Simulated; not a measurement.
# CdN2Br2, Hartree-Fock: a self-consistent calculation at fixed positions

Program: an electronic-structure code (development build), plane waves with its own PAW datasets. The cell matches entry 9008056 of the Crystallography Open Database, at 1.009 times its volume per atom.

## Input

Lengths are in Å, energies in eV and positions fractional. Keys for the starting density, mixing and convergence are left out.

```yaml
crystal:
  lattice:
    - [4.288071, 4.288071, 0.0]
    - [4.288071, -4.288071, 0.0]
    - [0.0, 0.0, -4.142627]
  atoms:
    - { symbol: Cd, position: [0.0, 0.0, 0.0] }
    - { symbol: "N", position: [0.25, 0.75, 0.0] }
    - { symbol: "N", position: [0.75, 0.25, 0.0] }
    - { symbol: Br, position: [0.233, 0.233, 0.5] }
    - { symbol: Br, position: [0.767, 0.767, 0.5] }
kpoints:
  mp_grid: { grid: [2, 2, 3], shift: [0, 0, 0] }
magnetization:
  spin_polarized: false
scf:
  occupations: { method: cold, width: 0.1645 }
hamiltonian:
  pseudopotentials: { kind: paw }
  xc: hf
basis:
  ecutwfc: 420
```

## Result

The hybrid ran on the mesh above. Its free energy and density were then corrected to a 3×3×4 mesh, by adding the change that a PBE run showed between the two meshes.

- Free energy: -14423.4927 eV per cell, -2884.6985 eV per atom (its zero depends on the PAW datasets)
- Valence electrons: 44
- k-points at the start of the run: 6
- Spin: not polarised

Electrons near each atom are the smooth valence density's integral over a sphere (radii in Å: Cd 1.40, N 1.02, Br 1.40). The spheres may overlap, only waves up to 11 Å⁻¹ are summed, and the values aren't ionic charges.

| Atom | Electrons |
|---|---|
| Cd 1 | 18.68 |
| N 2 | 4.04 |
| N 3 | 4.04 |
| Br 4 | 6.05 |
| Br 5 | 6.05 |

Long-wave Fourier components of the smooth valence density, as its integral over the cell times exp(-iG·r), in electrons:

| h k l | d, Å | Re | Im |
|---|---|---|---|
| 0 1 0 | 6.064 | 18.8 | 0.00 |
| 1 0 0 | 6.064 | 18.8 | 0.00 |
| 1 1 0 | 4.288 | 15.1 | 0.00 |
| 1 -1 0 | 4.288 | 17.7 | 0.00 |
| 0 0 1 | 4.143 | 14.2 | 0.00 |
| 0 1 1 | 3.421 | 13.6 | 0.00 |
| 0 1 -1 | 3.421 | 13.6 | 0.00 |
| 1 0 1 | 3.421 | 13.6 | 0.00 |
| 1 0 -1 | 3.421 | 13.6 | 0.00 |
| 0 2 0 | 3.032 | 1.61 | 0.00 |
| 2 0 0 | 3.032 | 1.61 | 0.00 |
| 1 1 1 | 2.979 | 25.2 | 0.00 |
| 1 1 -1 | 2.979 | 25.2 | 0.00 |
| 1 -1 1 | 2.979 | 2.06 | 0.00 |

This state isn't known to be the ground state.
